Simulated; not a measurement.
# Te6Hf2, r2SCAN: a self-consistent calculation at fixed positions

Program: an electronic-structure code (development build), plane waves with its own PAW datasets. The cell is a known structure type with other elements put in, then strained and with its atoms displaced. It was generated, and needn't be a real material.

## Input

Lengths are in Å, energies in eV and positions fractional. Keys for the starting density, mixing and convergence are left out.

```yaml
crystal:
  lattice:
    - [6.026411, -0.003989, 0.039557]
    - [-0.002657, 3.930297, 0.004292]
    - [-1.357949, 0.011881, 10.153854]
  atoms:
    - { symbol: Te, position: [0.786817, 0.304265, 0.550953] }
    - { symbol: Te, position: [0.266255, 0.747564, 0.444802] }
    - { symbol: Te, position: [0.423355, 0.224973, 0.170987] }
    - { symbol: Te, position: [0.566435, 0.777073, 0.837442] }
    - { symbol: Te, position: [0.896051, 0.228124, 0.149995] }
    - { symbol: Te, position: [0.093401, 0.757962, 0.833521] }
    - { symbol: Hf, position: [0.283139, 0.264516, 0.657892] }
    - { symbol: Hf, position: [0.704979, 0.791, 0.317153] }
kpoints:
  mp_grid: { grid: [3, 5, 2], shift: [0.5, 0.5, 0.0] }
magnetization:
  spin_polarized: false
scf:
  occupations: { method: fermi_dirac, width: 0.0568 }
  lower_state_search: "off"
hamiltonian:
  pseudopotentials: { kind: paw }
  xc: r2scan
basis:
  ecutwfc: 500
```

## Result

- Free energy: -73440.1599 eV per cell, -9180.0200 eV per atom (its zero depends on the PAW datasets)
- Energy extrapolated to zero smearing: -73440.1343 eV per cell
- Valence electrons: 148
- k-points at the start of the run: 16
- Spin: not polarised

Electrons near each atom are the smooth valence density's integral over a sphere (radii in Å: Te 1.40, Hf 1.40). The spheres may overlap, only waves up to 11 Å⁻¹ are summed, and the values aren't ionic charges.

| Atom | Electrons |
|---|---|
| Te 1 | 14.11 |
| Te 2 | 14.17 |
| Te 3 | 14.18 |
| Te 4 | 14.09 |
| Te 5 | 14.15 |
| Te 6 | 14.12 |
| Hf 7 | 23.76 |
| Hf 8 | 23.82 |

Long-wave Fourier components of the smooth valence density, as its integral over the cell times exp(-iG·r), in electrons:

| h k l | d, Å | Re | Im |
|---|---|---|---|
| 0 0 1 | 10.162 | -20.8 | -1.79 |
| 1 0 0 | 5.979 | -11.8 | -0.76 |
| 1 0 -1 | 5.463 | -29.1 | 0.02 |
| 0 0 2 | 5.081 | -26.5 | -3.58 |
| 1 0 1 | 4.891 | 34.6 | 8.27 |
| 1 0 -2 | 4.138 | 24.6 | 1.02 |
| 0 1 0 | 3.930 | 5.15 | 0.10 |
| 0 1 1 | 3.668 | 8.87 | -5.84 |
| 0 1 -1 | 3.663 | 2.11 | 9.71 |
| 1 0 2 | 3.651 | -5.50 | -6.62 |
| 0 0 3 | 3.388 | -15.8 | 6.71 |
| 1 -1 0 | 3.286 | 9.15 | 7.77 |
| 1 1 0 | 3.283 | -15.5 | -0.71 |
| 1 -1 -1 | 3.194 | -8.98 | -1.42 |

This state isn't known to be the ground state.
